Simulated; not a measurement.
# Ba3In2Cl2F5, PBE: a self-consistent calculation at fixed positions

Program: an electronic-structure code (development build), plane waves with its own PAW datasets. The cell is a known structure type with other elements put in, then strained and with its atoms displaced. It was generated, and needn't be a real material.

## Input

Lengths are in Å, energies in eV and positions fractional. Keys for the starting density, mixing and convergence are left out.

```yaml
crystal:
  lattice:
    - [0.09931, 4.418151, 0.100611]
    - [4.294315, 0.09931, -0.109621]
    - [2.519382, 1.962675, -12.440814]
  atoms:
    - { symbol: Ba, position: [0.483637, 0.477425, 0.999868] }
    - { symbol: Ba, position: [0.391827, 0.306977, 0.31342] }
    - { symbol: Ba, position: [0.666758, 0.666168, 0.661125] }
    - { symbol: In, position: [0.070975, 0.121529, 0.837379] }
    - { symbol: In, position: [0.916765, 0.86719, 0.160435] }
    - { symbol: Cl, position: [0.197691, 0.224727, 0.584119] }
    - { symbol: Cl, position: [0.819821, 0.784183, 0.414561] }
    - { symbol: F, position: [0.603052, 0.104236, 0.808373] }
    - { symbol: F, position: [0.120822, 0.538169, 0.808907] }
    - { symbol: F, position: [0.443943, 0.938855, 0.173999] }
    - { symbol: F, position: [0.88155, 0.426247, 0.174802] }
    - { symbol: F, position: [0.025064, 0.000928, 0.009502] }
kpoints:
  mp_grid: { grid: [4, 4, 2], shift: [0.5, 0.0, 0.5] }
magnetization:
  spin_polarized: false
scf:
  occupations: { method: fermi_dirac }
  lower_state_search: "off"
hamiltonian:
  pseudopotentials: { kind: paw }
  xc: pbe
basis:
  ecutwfc: 420
```

## Result

- Free energy: -35252.9203 eV per cell, -2937.7434 eV per atom (its zero depends on the PAW datasets)
- Energy extrapolated to zero smearing: -35252.8521 eV per cell
- Valence electrons: 105
- k-points at the start of the run: 16
- Spin: not polarised

Electrons near each atom are the smooth valence density's integral over a sphere (radii in Å: Ba 1.40, In 1.40, Cl 1.28, F 0.96). The spheres may overlap, only waves up to 11 Å⁻¹ are summed, and the values aren't ionic charges.

| Atom | Electrons |
|---|---|
| Ba 1 | 7.43 |
| Ba 2 | 7.39 |
| Ba 3 | 7.37 |
| In 4 | 12.24 |
| In 5 | 12.27 |
| Cl 6 | 6.24 |
| Cl 7 | 6.25 |
| F 8 | 6.72 |
| F 9 | 6.86 |
| F 10 | 6.75 |
| F 11 | 6.81 |
| F 12 | 6.81 |

Long-wave Fourier components of the smooth valence density, as its integral over the cell times exp(-iG·r), in electrons:

| h k l | d, Å | Re | Im |
|---|---|---|---|
| 0 0 1 | 12.413 | 20.5 | -0.44 |
| 0 0 2 | 6.207 | -16.1 | -4.06 |
| 1 0 0 | 4.379 | 12.7 | 1.76 |
| 1 0 1 | 4.307 | 16.1 | 0.49 |
| 0 1 1 | 4.262 | 17.8 | -3.74 |
| 0 1 0 | 4.187 | 10.6 | -3.38 |
| 0 0 3 | 4.138 | -20.1 | -2.52 |
| 1 0 -1 | 3.973 | 1.28 | -3.22 |
| 0 1 2 | 3.891 | 11.0 | 2.39 |
| 1 0 2 | 3.817 | 8.11 | -2.13 |
| 0 1 -1 | 3.726 | -1.36 | -0.06 |
| 1 0 -2 | 3.380 | -6.63 | -2.33 |
| 0 1 3 | 3.333 | -3.42 | -0.49 |
| 1 0 3 | 3.221 | -7.95 | -4.71 |

This state isn't known to be the ground state.
